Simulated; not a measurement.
# Pt3Er3In3, r2SCAN: a self-consistent calculation at fixed positions

Program: an electronic-structure code (development build), plane waves with its own PAW datasets. The cell is strained, with displaced atoms. It was generated, and needn't be a real material.

## Input

Lengths are in Å, energies in eV and positions fractional. Keys for the starting density, mixing and convergence are left out.

```yaml
crystal:
  lattice:
    - [7.737862, -0.109742, -0.097868]
    - [-3.96397, 6.565717, -0.025424]
    - [-0.049005, -0.042993, 3.773908]
  atoms:
    - { symbol: Pt, position: [0.332999, 0.654444, 0.031363] }
    - { symbol: Pt, position: [0.654864, 0.346766, 0.004613] }
    - { symbol: Er, position: [0.608893, 0.041884, 0.523494] }
    - { symbol: Er, position: [0.428666, 0.404605, 0.501359] }
    - { symbol: Er, position: [0.04007, 0.621638, 0.564914] }
    - { symbol: Pt, position: [0.973557, 0.970677, 0.518014] }
    - { symbol: In, position: [0.238796, 0.974539, 0.984259] }
    - { symbol: In, position: [0.791176, 0.76438, 0.040234] }
    - { symbol: In, position: [0.975366, 0.231592, 0.020184] }
kpoints:
  mp_grid: { grid: [3, 3, 5], shift: [0.0, 0.5, 0.0] }
magnetization:
  spin_polarized: false
scf:
  occupations: { method: fermi_dirac }
  lower_state_search: standard
hamiltonian:
  pseudopotentials: { kind: paw }
  xc: r2scan
basis:
  ecutwfc: 500
```

## Result

- Free energy: -90742.7102 eV per cell, -10082.5234 eV per atom (its zero depends on the PAW datasets)
- Energy extrapolated to zero smearing: -90742.1284 eV per cell
- Valence electrons: 159
- k-points at the start of the run: 23
- Spin: not polarised

Electrons near each atom are the smooth valence density's integral over a sphere (radii in Å: Pt 1.40, Er 1.40, In 1.40). The spheres may overlap, only waves up to 11 Å⁻¹ are summed, and the values aren't ionic charges.

| Atom | Electrons |
|---|---|
| Pt 1 | 17.04 |
| Pt 2 | 17.15 |
| Er 3 | 20.03 |
| Er 4 | 20.03 |
| Er 5 | 20.10 |
| Pt 6 | 17.46 |
| In 7 | 11.71 |
| In 8 | 12.00 |
| In 9 | 11.62 |

Long-wave Fourier components of the smooth valence density, as its integral over the cell times exp(-iG·r), in electrons:

| h k l | d, Å | Re | Im |
|---|---|---|---|
| 1 -1 0 | 6.735 | -2.62 | -7.34 |
| 1 0 0 | 6.565 | -0.25 | 2.41 |
| 0 1 0 | 6.508 | -0.43 | 2.26 |
| 2 -1 0 | 3.867 | 7.40 | -2.51 |
| 1 -2 0 | 3.832 | 2.82 | 11.2 |
| 0 0 1 | 3.772 | -8.43 | 5.19 |
| 1 1 0 | 3.737 | 24.1 | 32.7 |
| 2 -2 0 | 3.368 | 20.2 | -6.71 |
| 1 0 -1 | 3.320 | -2.75 | -6.18 |
| 1 -1 -1 | 3.306 | -8.82 | 8.17 |
| 0 1 -1 | 3.297 | -5.83 | 0.67 |
| 2 0 0 | 3.282 | 19.6 | -2.00 |
| 1 -1 1 | 3.276 | 2.03 | -5.51 |
| 0 2 0 | 3.254 | 13.8 | -2.27 |

This state isn't known to be the ground state.
